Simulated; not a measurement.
# Gd2O2S, r2SCAN0: a self-consistent calculation at fixed positions

Program: an electronic-structure code (development build), plane waves with its own PAW datasets. The cell is strained, with displaced atoms. It was generated, and needn't be a real material.

## Input

Lengths are in Å, energies in eV and positions fractional. Keys for the starting density, mixing and convergence are left out.

```yaml
crystal:
  lattice:
    - [3.91377, 0.000508, -0.001767]
    - [-1.956445, 3.39303, 0.000574]
    - [-0.003057, -0.000619, 6.762777]
  atoms:
    - { symbol: Gd, position: [0.337276, 0.670371, 0.277939], spin: 7.0 }
    - { symbol: Gd, position: [0.66412, 0.326202, 0.726456], spin: -7.0 }
    - { symbol: O, position: [0.343514, 0.672638, 0.643879] }
    - { symbol: O, position: [0.672749, 0.323493, 0.357796] }
    - { symbol: S, position: [0.992047, 0.996221, 0.997182] }
kpoints:
  mp_grid: { grid: [3, 3, 2], shift: [0, 0, 0] }
magnetization:
  spin_polarized: true
scf:
  occupations: { method: gaussian, width: 0.1552 }
hamiltonian:
  pseudopotentials: { kind: paw }
  xc: r2scan0
basis:
  ecutwfc: 500
```

## Result

The hybrid ran on the mesh above. Its free energy and density were then corrected to a 5×5×3 mesh, by adding the change that an r2SCAN run showed between the two meshes.

- Free energy: -20742.2941 eV per cell, -4148.4588 eV per atom (its zero depends on the PAW datasets)
- Valence electrons: 54
- k-points at the start of the run: 10
- Spin: collinear
- Total spin moment of the cell: about 0.0 μB

Electrons near each atom are the smooth valence density's integral over a sphere (radii in Å: Gd 1.40, O 0.95, S 1.32). The spheres may overlap, only waves up to 11 Å⁻¹ are summed, and the values aren't ionic charges. The spin moments are the program's own, from other spheres that don't overlap.

| Atom | Electrons | Spin moment, μB |
|---|---|---|
| Gd 1 | 15.61 | 6.90 |
| Gd 2 | 15.62 | -6.90 |
| O 3 | 5.74 | 0.03 |
| O 4 | 5.74 | -0.03 |
| S 5 | 5.48 | 0.00 |

Long-wave Fourier components of the smooth valence density, as its integral over the cell times exp(-iG·r), in electrons:

| h k l | d, Å | Re | Im |
|---|---|---|---|
| 0 0 1 | 6.763 | -6.98 | 0.21 |
| 0 1 0 | 3.393 | -12.1 | -0.09 |
| 1 0 0 | 3.391 | -13.7 | 0.48 |
| 1 -1 0 | 3.390 | -13.7 | 0.61 |
| 0 0 2 | 3.381 | -20.6 | 0.73 |
| 0 1 -1 | 3.033 | -4.70 | -0.23 |
| 0 1 1 | 3.033 | 18.8 | 0.03 |
| 1 0 -1 | 3.032 | 19.0 | 0.42 |
| 1 -1 -1 | 3.031 | -3.98 | -0.50 |
| 1 0 1 | 3.030 | -3.92 | -0.04 |
| 1 -1 1 | 3.030 | 19.2 | -0.24 |
| 0 1 -2 | 2.395 | 7.85 | 0.32 |
| 1 0 -2 | 2.395 | 12.5 | -0.20 |
| 0 1 2 | 2.395 | 11.7 | 0.06 |

This state isn't known to be the ground state.
